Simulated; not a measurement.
# Pt2Sb2H2SnLiMgPd, RPBE: a self-consistent calculation at fixed positions

Program: an electronic-structure code (development build), plane waves with its own PAW datasets. The cell is a stack of two films. It was generated, and needn't be a real material.

## Input

Lengths are in Å, energies in eV and positions fractional. Keys for the starting density, mixing and convergence are left out.

```yaml
crystal:
  lattice:
    - [4.325957, -0.006006, 0.048122]
    - [2.16818, -3.703805, 0.011702]
    - [0.124479, 0.036915, 11.284333]
  atoms:
    - { symbol: Pt, position: [0.295508, 0.967455, 0.146395] }
    - { symbol: Pt, position: [0.605744, 0.297423, 0.419806] }
    - { symbol: Sb, position: [0.973203, 0.658405, 0.065425] }
    - { symbol: Sb, position: [0.286146, 0.95023, 0.348331] }
    - { symbol: H, position: [0.620753, 0.294529, 0.211022] }
    - { symbol: H, position: [0.932632, 0.640319, 0.496923] }
    - { symbol: Sn, position: [0.537636, 0.822886, 0.828524] }
    - { symbol: Li, position: [0.200952, 0.513245, 0.745277] }
    - { symbol: Mg, position: [0.847519, 0.184297, 0.670695] }
    - { symbol: Pd, position: [0.882534, 0.165009, 0.9241] }
kpoints:
  mp_grid: { grid: [5, 5, 2], shift: [0.5, 0.5, 0.5] }
magnetization:
  spin_polarized: false
scf:
  occupations: { method: gaussian, width: 0.1861 }
  lower_state_search: "off"
hamiltonian:
  pseudopotentials: { kind: paw }
  xc: rpbe
basis:
  ecutwfc: 420
```

## Result

- Free energy: -53234.4626 eV per cell, -5323.4463 eV per atom (its zero depends on the PAW datasets)
- Energy extrapolated to zero smearing: -53234.4263 eV per cell
- Valence electrons: 113
- k-points at the start of the run: 25
- Spin: not polarised

Electrons near each atom are the smooth valence density's integral over a sphere (radii in Å: Pt 1.40, Sb 1.40, H 0.66, Sn 1.40, Li 1.40, Mg 1.40, Pd 1.40). The spheres may overlap, only waves up to 11 Å⁻¹ are summed, and the values aren't ionic charges.

| Atom | Electrons |
|---|---|
| Pt 1 | 17.30 |
| Pt 2 | 16.97 |
| Sb 3 | 13.23 |
| Sb 4 | 13.44 |
| H 5 | 0.48 |
| H 6 | 0.49 |
| Sn 7 | 12.42 |
| Li 8 | 2.96 |
| Mg 9 | 8.87 |
| Pd 10 | 17.45 |

Long-wave Fourier components of the smooth valence density, as its integral over the cell times exp(-iG·r), in electrons:

| h k l | d, Å | Re | Im |
|---|---|---|---|
| 0 0 1 | 11.282 | 16.5 | -9.42 |
| 0 0 2 | 5.641 | 4.11 | 15.6 |
| 0 0 3 | 3.761 | -0.64 | -20.1 |
| 1 1 0 | 3.739 | 17.2 | -18.3 |
| 1 0 0 | 3.730 | -0.13 | 3.78 |
| 0 1 0 | 3.701 | 24.3 | -7.81 |
| 1 1 1 | 3.566 | -14.5 | -3.81 |
| 1 0 1 | 3.565 | -3.80 | 5.82 |
| 1 1 -1 | 3.533 | -6.74 | -11.4 |
| 0 1 -1 | 3.523 | 1.76 | 20.2 |
| 1 0 -1 | 3.518 | 40.1 | -7.83 |
| 0 1 1 | 3.510 | 12.1 | 8.30 |
| 1 0 2 | 3.144 | 0.88 | -3.09 |
| 1 1 2 | 3.139 | 10.4 | 27.4 |

This state isn't known to be the ground state.
